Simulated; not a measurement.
# Br4Cd2, PBEsol with spin-orbit coupling: a self-consistent calculation at fixed positions

Program: an electronic-structure code (development build), plane waves with its own PAW datasets. The cell is strained, with displaced atoms. It was generated, and needn't be a real material.

## Input

Lengths are in Å, energies in eV and positions fractional. Keys for the starting density, mixing and convergence are left out.

```yaml
crystal:
  lattice:
    - [2.027929, 3.453033, -0.019917]
    - [-1.973955, 3.421871, 0.059869]
    - [-0.251491, 0.072705, 12.46512]
  atoms:
    - { symbol: Br, position: [0.305794, 0.353077, 0.996985] }
    - { symbol: Br, position: [0.663789, 0.679289, 0.504638] }
    - { symbol: Cd, position: [0.325061, 0.328454, 0.379205] }
    - { symbol: Cd, position: [0.683735, 0.665542, 0.86961] }
    - { symbol: Br, position: [0.016659, 0.961323, 0.250177] }
    - { symbol: Br, position: [0.993785, 0.969104, 0.75872] }
kpoints:
  mp_grid: { grid: [5, 5, 2], shift: [0.5, 0.5, 0.5] }
magnetization:
  noncollinear: true
  spin_orbit: true
scf:
  occupations: { method: fermi_dirac, width: 0.0425 }
hamiltonian:
  pseudopotentials: { kind: paw_fr }
  xc: pbesol
basis:
  ecutwfc: 420
```

## Result

- Free energy: -27325.6161 eV per cell, -4554.2693 eV per atom (its zero depends on the PAW datasets)
- Energy extrapolated to zero smearing: -27325.6161 eV per cell
- Valence electrons: 68
- k-points at the start of the run: 25
- Spin: spinor wavefunctions, with every site's spin moment under 0.01 μB

Electrons near each atom are the smooth valence density's integral over a sphere (radii in Å: Br 1.40, Cd 1.40). The spheres may overlap, only waves up to 11 Å⁻¹ are summed, and the values aren't ionic charges.

| Atom | Electrons |
|---|---|
| Br 1 | 6.07 |
| Br 2 | 6.06 |
| Cd 3 | 18.61 |
| Cd 4 | 18.70 |
| Br 5 | 6.05 |
| Br 6 | 6.13 |

Long-wave Fourier components of the smooth valence density, as its integral over the cell times exp(-iG·r), in electrons:

| h k l | d, Å | Re | Im |
|---|---|---|---|
| 0 0 1 | 12.457 | -0.46 | 1.12 |
| 0 0 2 | 6.229 | -0.21 | 36.2 |
| 0 0 3 | 4.152 | -2.68 | -1.32 |
| 1 0 0 | 3.481 | -8.46 | -0.21 |
| 1 1 0 | 3.437 | -13.7 | 1.51 |
| 0 1 0 | 3.433 | -11.0 | 1.69 |
| 1 0 -1 | 3.378 | 20.5 | 11.9 |
| 0 1 1 | 3.345 | -18.0 | 11.1 |
| 1 0 1 | 3.328 | -17.3 | 12.3 |
| 1 1 1 | 3.324 | 16.6 | -11.3 |
| 1 1 -1 | 3.303 | -15.8 | -10.1 |
| 0 1 -1 | 3.276 | 16.9 | 12.5 |
| 0 0 4 | 3.114 | -15.3 | -1.21 |
| 1 0 -2 | 3.077 | -8.37 | 9.70 |

This state isn't known to be the ground state.
